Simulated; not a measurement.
# Ge, PBE: a self-consistent calculation at fixed positions

Program: an electronic-structure code (development build), plane waves with its own PAW datasets. The system is an isolated atom, molecule or cluster in a periodic box.

## Input

Lengths are in Å, energies in eV and positions fractional. Keys for the starting density, mixing and convergence are left out.

```yaml
crystal:
  lattice:
    - [10.29873, 0.0, 0.0]
    - [0.0, 8.898446, 0.0]
    - [0.0, 0.0, 9.191761]
  atoms:
    - { symbol: Ge, position: [0.015967, 0.267761, 0.079678] }
kpoints:
  mp_grid: { grid: [1, 1, 1], shift: [0.0, 0.0, 0.0] }
magnetization:
  spin_polarized: false
scf:
  occupations: { method: fermi_dirac }
  lower_state_search: "off"
hamiltonian:
  pseudopotentials: { kind: paw }
  xc: pbe
basis:
  ecutwfc: 420
```

## Result

- Free energy: -4290.8467 eV per cell, -4290.8467 eV per atom (its zero depends on the PAW datasets)
- Energy extrapolated to zero smearing: -4290.6558 eV per cell
- Valence electrons: 14
- k-points at the start of the run: 1
- Spin: not polarised

Electrons near each atom are the smooth valence density's integral over a sphere (radii in Å: Ge 1.40). The spheres may overlap, only waves up to 11 Å⁻¹ are summed, and the values aren't ionic charges.

| Atom | Electrons |
|---|---|
| Ge 1 | 12.31 |

Long-wave Fourier components of the smooth valence density, as its integral over the cell times exp(-iG·r), in electrons:

| h k l | d, Å | Re | Im |
|---|---|---|---|
| 1 0 0 | 10.299 | 13.3 | -1.34 |
| 0 0 1 | 9.192 | 11.6 | -6.35 |
| 0 1 0 | 8.898 | -1.47 | -13.1 |
| 1 0 1 | 6.858 | 10.5 | -7.19 |
| 1 0 -1 | 6.858 | 11.7 | 4.95 |
| 1 1 0 | 6.733 | -2.67 | -12.4 |
| 1 -1 0 | 6.733 | -0.14 | 12.7 |
| 0 1 1 | 6.393 | -7.21 | -10.3 |
| 0 1 -1 | 6.393 | 4.76 | -11.6 |
| 1 1 1 | 5.432 | -7.91 | -9.16 |
| 1 1 -1 | 5.432 | 3.44 | -11.6 |
| 1 -1 1 | 5.432 | 5.68 | 10.7 |
| 1 -1 -1 | 5.432 | -5.92 | 10.5 |
| 2 0 0 | 5.149 | 11.7 | -2.38 |

This state isn't known to be the ground state.
